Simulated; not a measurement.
# As4BrO6K, a composed functional: a self-consistent calculation at fixed positions

Program: an electronic-structure code (development build), plane waves with its own PAW datasets. The cell is strained, with displaced atoms. It was generated, and needn't be a real material.

## Input

Lengths are in Å, energies in eV and positions fractional. Keys for the starting density, mixing and convergence are left out.

```yaml
crystal:
  lattice:
    - [2.687128, 4.57658, -0.009035]
    - [-2.654618, 4.55781, -0.020136]
    - [0.01893, -0.028721, 9.245154]
  atoms:
    - { symbol: As, position: [0.335867, 0.33039, 0.210712] }
    - { symbol: As, position: [0.682146, 0.666554, 0.202746] }
    - { symbol: As, position: [0.353638, 0.335425, 0.791387] }
    - { symbol: As, position: [0.664984, 0.671458, 0.792104] }
    - { symbol: Br, position: [0.006731, 0.989556, 0.000768] }
    - { symbol: O, position: [0.50641, 0.500258, 0.320863] }
    - { symbol: O, position: [0.495847, 0.002064, 0.321291] }
    - { symbol: O, position: [0.990494, 0.507885, 0.317285] }
    - { symbol: O, position: [0.017141, 0.485617, 0.680598] }
    - { symbol: O, position: [0.502309, 0.993097, 0.69285] }
    - { symbol: O, position: [0.483835, 0.514189, 0.682485] }
    - { symbol: K, position: [0.994932, 0.012328, 0.494077] }
kpoints:
  mp_grid: { grid: [4, 4, 2], shift: [0.0, 0.5, 0.5] }
magnetization:
  spin_polarized: false
scf:
  occupations: { method: fermi_dirac }
  lower_state_search: "off"
hamiltonian:
  pseudopotentials: { kind: paw }
  xc: { exchange: { rpw86: 0.53, rpbe: 0.47 }, correlation: lda }
basis:
  ecutwfc: 420
```

## Result

- Free energy: -27542.1217 eV per cell, -2295.1768 eV per atom (its zero depends on the PAW datasets)
- Energy extrapolated to zero smearing: -27542.1217 eV per cell
- Valence electrons: 112
- k-points at the start of the run: 16
- Spin: not polarised

Electrons near each atom are the smooth valence density's integral over a sphere (radii in Å: As 1.40, Br 1.40, O 0.95, K 1.40). The spheres may overlap, only waves up to 11 Å⁻¹ are summed, and the values aren't ionic charges.

| Atom | Electrons |
|---|---|
| As 1 | 14.72 |
| As 2 | 14.71 |
| As 3 | 15.05 |
| As 4 | 14.86 |
| Br 5 | 6.09 |
| O 6 | 5.72 |
| O 7 | 5.74 |
| O 8 | 5.78 |
| O 9 | 5.71 |
| O 10 | 5.85 |
| O 11 | 5.83 |
| K 12 | 7.78 |

Long-wave Fourier components of the smooth valence density, as its integral over the cell times exp(-iG·r), in electrons:

| h k l | d, Å | Re | Im |
|---|---|---|---|
| 0 0 1 | 9.245 | -1.33 | -0.04 |
| 1 0 0 | 4.625 | -23.9 | 0.76 |
| 0 0 2 | 4.622 | -51.0 | 0.82 |
| 0 1 0 | 4.597 | -23.0 | 0.37 |
| 1 1 0 | 4.567 | -23.0 | 0.94 |
| 1 0 1 | 4.137 | -3.06 | -1.82 |
| 1 0 -1 | 4.136 | -5.07 | 3.35 |
| 0 1 -1 | 4.127 | -2.87 | 1.31 |
| 0 1 1 | 4.105 | -3.89 | 1.03 |
| 1 1 -1 | 4.105 | -3.59 | -1.31 |
| 1 1 1 | 4.084 | -4.43 | 2.13 |
| 0 1 -2 | 3.271 | 31.4 | -1.09 |
| 1 0 2 | 3.270 | 33.0 | -1.44 |
| 1 0 -2 | 3.269 | 33.7 | 1.22 |

This state isn't known to be the ground state.
